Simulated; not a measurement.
# HfF5Rb2, PBE: a self-consistent calculation at fixed positions

Program: an electronic-structure code (development build), plane waves with its own PAW datasets. The cell is a crystal's, with a point defect. It was generated, and needn't be a real material.

## Input

Lengths are in Å, energies in eV and positions fractional. Keys for the starting density, mixing and convergence are left out.

```yaml
crystal:
  lattice:
    - [5.881454, 0.001991, -0.093168]
    - [-2.939003, 5.194059, 0.044658]
    - [-0.073134, -0.001745, 4.691357]
  atoms:
    - { symbol: Hf, position: [0.004301, 0.995455, 0.997434] }
    - { symbol: F, position: [0.173414, 0.828889, 0.199783] }
    - { symbol: F, position: [0.160799, 0.339547, 0.203716] }
    - { symbol: F, position: [0.674762, 0.844779, 0.194758] }
    - { symbol: F, position: [0.330774, 0.159356, 0.800597] }
    - { symbol: F, position: [0.818327, 0.666495, 0.794143] }
    - { symbol: Rb, position: [0.331344, 0.681225, 0.682581] }
    - { symbol: Rb, position: [0.670046, 0.326739, 0.311897] }
kpoints:
  mp_grid: { grid: [4, 4, 4], shift: [0.0, 0.0, 0.5] }
magnetization:
  spin_polarized: false
scf:
  occupations: { method: fermi_dirac }
  lower_state_search: "off"
hamiltonian:
  pseudopotentials: { kind: paw }
  xc: pbe
basis:
  ecutwfc: 420
```

## Result

- Free energy: -26307.5804 eV per cell, -3288.4475 eV per atom (its zero depends on the PAW datasets)
- Energy extrapolated to zero smearing: -26307.5406 eV per cell
- Valence electrons: 79
- k-points at the start of the run: 32
- Spin: not polarised

Electrons near each atom are the smooth valence density's integral over a sphere (radii in Å: Hf 1.40, F 0.96, Rb 1.40). The spheres may overlap, only waves up to 11 Å⁻¹ are summed, and the values aren't ionic charges.

| Atom | Electrons |
|---|---|
| Hf 1 | 24.70 |
| F 2 | 6.77 |
| F 3 | 6.73 |
| F 4 | 6.76 |
| F 5 | 6.77 |
| F 6 | 6.76 |
| Rb 7 | 7.48 |
| Rb 8 | 7.47 |

Long-wave Fourier components of the smooth valence density, as its integral over the cell times exp(-iG·r), in electrons:

| h k l | d, Å | Re | Im |
|---|---|---|---|
| 0 1 0 | 5.195 | 19.7 | 6.50 |
| 1 0 0 | 5.118 | 18.6 | -5.78 |
| 1 -1 0 | 5.115 | 23.5 | -6.11 |
| 0 0 1 | 4.690 | 26.1 | -5.65 |
| 1 0 -1 | 3.506 | 18.5 | 1.27 |
| 1 -1 -1 | 3.504 | 16.2 | -6.51 |
| 0 1 -1 | 3.482 | 25.3 | 4.06 |
| 0 1 1 | 3.480 | 18.2 | 0.08 |
| 1 -1 1 | 3.411 | 30.6 | 1.78 |
| 1 0 1 | 3.411 | 23.7 | -4.87 |
| 1 1 0 | 2.985 | 9.18 | -0.47 |
| 1 -2 0 | 2.983 | 19.9 | -1.54 |
| 2 -1 0 | 2.940 | 19.6 | 1.25 |
| 0 2 0 | 2.598 | 0.11 | 5.58 |

This state isn't known to be the ground state.
